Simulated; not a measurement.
# Ta8Al2C6, PBE: a self-consistent calculation at fixed positions

Program: an electronic-structure code (development build), plane waves with its own PAW datasets. The cell is strained, with displaced atoms. It was generated, and needn't be a real material.

## Input

Lengths are in Å, energies in eV and positions fractional. Keys for the starting density, mixing and convergence are left out.

```yaml
crystal:
  lattice:
    - [1.560911, 2.674855, 0.00597]
    - [-1.623999, 2.711279, 0.019734]
    - [-0.106632, 0.114964, 24.570818]
  atoms:
    - { symbol: Ta, position: [0.31605, 0.319074, 0.05242] }
    - { symbol: Ta, position: [0.640744, 0.682701, 0.548608] }
    - { symbol: Ta, position: [0.340095, 0.300199, 0.443406] }
    - { symbol: Ta, position: [0.664353, 0.699222, 0.944007] }
    - { symbol: Ta, position: [0.061198, 0.94431, 0.156828] }
    - { symbol: Ta, position: [0.994955, 0.037256, 0.662277] }
    - { symbol: Ta, position: [0.942335, 0.992617, 0.346534] }
    - { symbol: Ta, position: [0.020784, 0.00307, 0.843217] }
    - { symbol: Al, position: [0.362612, 0.419998, 0.250348] }
    - { symbol: Al, position: [0.678828, 0.683903, 0.754543] }
    - { symbol: C, position: [0.669006, 0.684136, 0.115481] }
    - { symbol: C, position: [0.343257, 0.363614, 0.609337] }
    - { symbol: C, position: [0.710511, 0.64908, 0.391432] }
    - { symbol: C, position: [0.351674, 0.32094, 0.882879] }
    - { symbol: C, position: [0.006426, 0.975594, 0.001005] }
    - { symbol: C, position: [0.049114, 0.00145, 0.495078] }
kpoints:
  mp_grid: { grid: [7, 6, 1], shift: [0.5, 0.0, 0.5] }
magnetization:
  spin_polarized: false
scf:
  occupations: { method: fermi_dirac, width: 0.0142 }
  lower_state_search: "off"
hamiltonian:
  pseudopotentials: { kind: paw }
  xc: pbe
basis:
  ecutwfc: 420
```

## Result

- Free energy: -82044.8108 eV per cell, -5127.8007 eV per atom (its zero depends on the PAW datasets)
- Energy extrapolated to zero smearing: -82044.8086 eV per cell
- Valence electrons: 134
- k-points at the start of the run: 22
- Spin: not polarised

Electrons near each atom are the smooth valence density's integral over a sphere (radii in Å: Ta 1.40, Al 1.40, C 1.06). The spheres may overlap, only waves up to 11 Å⁻¹ are summed, and the values aren't ionic charges.

| Atom | Electrons |
|---|---|
| Ta 1 | 11.44 |
| Ta 2 | 11.43 |
| Ta 3 | 11.76 |
| Ta 4 | 11.40 |
| Ta 5 | 11.71 |
| Ta 6 | 11.28 |
| Ta 7 | 11.68 |
| Ta 8 | 11.75 |
| Al 9 | 2.08 |
| Al 10 | 2.18 |
| C 11 | 4.17 |
| C 12 | 3.92 |
| C 13 | 4.29 |
| C 14 | 4.18 |
| C 15 | 4.03 |
| C 16 | 4.13 |

Long-wave Fourier components of the smooth valence density, as the integral over the cell of the density times exp(-iG·r), in electrons:

| h k l | d, Å | Re | Im |
|---|---|---|---|
| 0 0 1 | 24.569 | -0.09 | -0.05 |
| 0 0 2 | 12.285 | 23.9 | 2.34 |
| 0 0 3 | 8.190 | -1.61 | -2.99 |
| 0 0 4 | 6.142 | -22.2 | 2.40 |
| 0 0 5 | 4.914 | -0.73 | -0.13 |
| 0 0 6 | 4.095 | 16.1 | -3.70 |
| 0 0 7 | 3.510 | 1.41 | 2.65 |
| 0 0 8 | 3.071 | -11.4 | -2.75 |
| 0 1 0 | 2.769 | 14.0 | 1.50 |
| 0 1 1 | 2.755 | 0.98 | 2.65 |
| 0 1 -1 | 2.748 | 0.35 | 1.97 |
| 0 0 9 | 2.730 | -0.35 | -1.58 |
| 1 0 0 | 2.713 | 10.0 | -1.74 |
| 0 1 2 | 2.708 | -10.5 | 1.61 |

This state isn't known to be the ground state.
